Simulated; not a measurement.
# Pt2Ba2, PBE: a self-consistent calculation at fixed positions

Program: an electronic-structure code (development build), plane waves with its own PAW datasets. The cell is strained, with displaced atoms. It was generated, and needn't be a real material.

## Input

Lengths are in Å, energies in eV and positions fractional. Keys for the starting density, mixing and convergence are left out.

```yaml
crystal:
  lattice:
    - [2.584859, 4.228408, -0.005724]
    - [-2.72818, 4.311155, 0.009831]
    - [-0.016671, 0.002542, 5.550353]
  atoms:
    - { symbol: Pt, position: [0.018385, 0.982615, 0.052878] }
    - { symbol: Pt, position: [0.017546, 0.036589, 0.482582] }
    - { symbol: Ba, position: [0.309747, 0.354092, 0.266154] }
    - { symbol: Ba, position: [0.662103, 0.659633, 0.728665] }
kpoints:
  mp_grid: { grid: [4, 4, 3], shift: [0.0, 0.5, 0.5] }
magnetization:
  spin_polarized: false
scf:
  occupations: { method: fermi_dirac }
  lower_state_search: "off"
hamiltonian:
  pseudopotentials: { kind: paw }
  xc: pbe
basis:
  ecutwfc: 420
```

## Result

- Free energy: -36947.4216 eV per cell, -9236.8554 eV per atom (its zero depends on the PAW datasets)
- Energy extrapolated to zero smearing: -36947.3872 eV per cell
- Valence electrons: 56
- k-points at the start of the run: 24
- Spin: not polarised

Electrons near each atom are the smooth valence density's integral over a sphere (radii in Å: Pt 1.40, Ba 1.40). The spheres may overlap, only waves up to 11 Å⁻¹ are summed, and the values aren't ionic charges.

| Atom | Electrons |
|---|---|
| Pt 1 | 17.02 |
| Pt 2 | 17.09 |
| Ba 3 | 7.47 |
| Ba 4 | 7.39 |

Long-wave Fourier components of the smooth valence density, as the integral over the cell of the density times exp(-iG·r), in electrons:

| h k l | d, Å | Re | Im |
|---|---|---|---|
| 0 0 1 | 5.550 | -2.37 | -6.75 |
| 0 1 0 | 4.576 | 21.7 | -1.46 |
| 1 0 0 | 4.445 | 23.2 | -3.73 |
| 1 1 0 | 4.268 | 21.8 | -4.98 |
| 0 1 1 | 3.540 | -6.86 | -1.02 |
| 0 1 -1 | 3.521 | 7.31 | 9.01 |
| 1 0 -1 | 3.477 | 8.18 | 5.90 |
| 1 0 1 | 3.462 | -8.42 | -6.04 |
| 1 1 1 | 3.385 | 7.43 | -0.75 |
| 1 1 -1 | 3.382 | -6.29 | 8.96 |
| 0 0 2 | 2.775 | 12.0 | -4.23 |
| 1 -1 0 | 2.655 | 23.8 | -0.30 |
| 1 2 0 | 2.543 | 21.2 | -3.94 |
| 2 1 0 | 2.475 | 20.8 | -4.29 |

This state isn't known to be the ground state.
